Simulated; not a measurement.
# Ir2Cl6Fe2, PBE: a self-consistent calculation at fixed positions

Program: an electronic-structure code (development build), plane waves with its own PAW datasets. The cell is a known structure type with other elements put in, then strained and with its atoms displaced. It was generated, and needn't be a real material.

## Input

Lengths are in Å, energies in eV and positions fractional. Keys for the starting density, mixing and convergence are left out.

```yaml
crystal:
  lattice:
    - [3.336834, 5.759959, -0.037549]
    - [-3.301817, 5.739742, -0.029809]
    - [-0.006452, -0.032416, 5.57241]
  atoms:
    - { symbol: Ir, position: [0.328516, 0.3593, 0.769724] }
    - { symbol: Ir, position: [0.707098, 0.651468, 0.251681] }
    - { symbol: Cl, position: [0.148937, 0.201272, 0.292342] }
    - { symbol: Cl, position: [0.787058, 0.330208, 0.74397] }
    - { symbol: Cl, position: [0.732708, 0.142125, 0.220314] }
    - { symbol: Cl, position: [0.821028, 0.868792, 0.733125] }
    - { symbol: Cl, position: [0.128657, 0.69206, 0.241389] }
    - { symbol: Cl, position: [0.280912, 0.836485, 0.76896] }
    - { symbol: Fe, position: [0.988768, 0.059714, 0.991364] }
    - { symbol: Fe, position: [0.031702, 0.983958, 0.434556] }
kpoints:
  mp_grid: { grid: [3, 3, 3], shift: [0.0, 0.5, 0.0] }
magnetization:
  spin_polarized: false
scf:
  occupations: { method: fermi_dirac }
  lower_state_search: "off"
hamiltonian:
  pseudopotentials: { kind: paw }
  xc: pbe
basis:
  ecutwfc: 420
```

## Result

- Free energy: -39298.6646 eV per cell, -3929.8665 eV per atom (its zero depends on the PAW datasets)
- Energy extrapolated to zero smearing: -39298.2929 eV per cell
- Valence electrons: 108
- k-points at the start of the run: 14
- Spin: not polarised

Electrons near each atom are the smooth valence density's integral over a sphere (radii in Å: Ir 1.40, Cl 1.28, Fe 1.40). The spheres may overlap, only waves up to 11 Å⁻¹ are summed, and the values aren't ionic charges.

| Atom | Electrons |
|---|---|
| Ir 1 | 15.31 |
| Ir 2 | 15.32 |
| Cl 3 | 6.26 |
| Cl 4 | 6.23 |
| Cl 5 | 6.52 |
| Cl 6 | 6.13 |
| Cl 7 | 6.33 |
| Cl 8 | 6.28 |
| Fe 9 | 16.50 |
| Fe 10 | 16.53 |

Long-wave Fourier components of the smooth valence density, as its integral over the cell times exp(-iG·r), in electrons:

| h k l | d, Å | Re | Im |
|---|---|---|---|
| 1 0 0 | 5.764 | 27.1 | 1.51 |
| 1 1 0 | 5.750 | 22.8 | -1.30 |
| 0 1 0 | 5.734 | 17.4 | -3.63 |
| 0 0 1 | 5.572 | 2.53 | -4.73 |
| 1 1 -1 | 4.025 | 17.5 | -1.28 |
| 1 0 -1 | 4.022 | -15.4 | 12.5 |
| 0 1 -1 | 4.004 | -14.0 | -1.86 |
| 1 0 1 | 3.991 | 14.5 | -7.84 |
| 0 1 1 | 3.989 | 12.9 | -10.6 |
| 1 1 1 | 3.978 | -13.5 | 1.05 |
| 2 1 0 | 3.328 | 37.0 | -8.08 |
| 1 -1 0 | 3.319 | 36.2 | 0.56 |
| 1 2 0 | 3.311 | 35.1 | -9.05 |
| 2 0 0 | 2.882 | -4.49 | -1.31 |

This state isn't known to be the ground state.
